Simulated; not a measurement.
# CsBr, PBE: a self-consistent calculation at fixed positions

Program: an electronic-structure code (development build), plane waves with its own PAW datasets. The cell is a known structure type with other elements put in, at an estimated volume. It was generated, and needn't be a real material.

## Input

Lengths are in Å, energies in eV and positions fractional. Keys for the starting density, mixing and convergence are left out.

```yaml
crystal:
  lattice:
    - [0.0, 3.445737, 3.445737]
    - [3.445737, 0.0, 3.445737]
    - [3.445737, 3.445737, 0.0]
  atoms:
    - { symbol: Cs, position: [0.0, 0.0, 0.0] }
    - { symbol: Br, position: [0.5, 0.5, 0.5] }
kpoints:
  mp_grid: { grid: [5, 5, 5], shift: [0.0, 0.0, 0.0] }
magnetization:
  spin_polarized: false
scf:
  occupations: { method: gaussian, width: 0.105 }
  lower_state_search: "off"
hamiltonian:
  pseudopotentials: { kind: paw }
  xc: pbe
basis:
  ecutwfc: 420
```

## Result

- Free energy: -8457.3838 eV per cell, -4228.6919 eV per atom (its zero depends on the PAW datasets)
- Energy extrapolated to zero smearing: -8457.3838 eV per cell
- Valence electrons: 16
- k-points at the start of the run: 10
- Spin: not polarised

Electrons near each atom are the smooth valence density's integral over a sphere (radii in Å: Cs 1.40, Br 1.40). The spheres may overlap, only waves up to 11 Å⁻¹ are summed, and the values aren't ionic charges.

| Atom | Electrons |
|---|---|
| Cs 1 | 6.71 |
| Br 2 | 6.13 |

Long-wave Fourier components of the smooth valence density, as its integral over the cell times exp(-iG·r), in electrons:

| h k l | d, Å | Re | Im |
|---|---|---|---|
| 0 0 1 | 3.979 | 0.30 | 0.00 |
| 0 1 0 | 3.979 | 0.30 | 0.00 |
| 1 0 0 | 3.979 | 0.30 | 0.00 |
| 1 1 1 | 3.979 | 0.30 | 0.00 |
| 0 1 1 | 3.446 | 7.54 | 0.00 |
| 1 0 1 | 3.446 | 7.54 | 0.00 |
| 1 1 0 | 3.446 | 7.54 | 0.00 |
| 0 1 -1 | 2.437 | 3.41 | 0.00 |
| 1 0 -1 | 2.437 | 3.41 | 0.00 |
| 1 1 2 | 2.437 | 3.41 | 0.00 |
| 1 2 1 | 2.437 | 3.41 | 0.00 |
| 1 -1 0 | 2.437 | 3.41 | 0.00 |
| 2 1 1 | 2.437 | 3.41 | 0.00 |
| 0 1 2 | 2.078 | -0.08 | 0.00 |

This state isn't known to be the ground state.
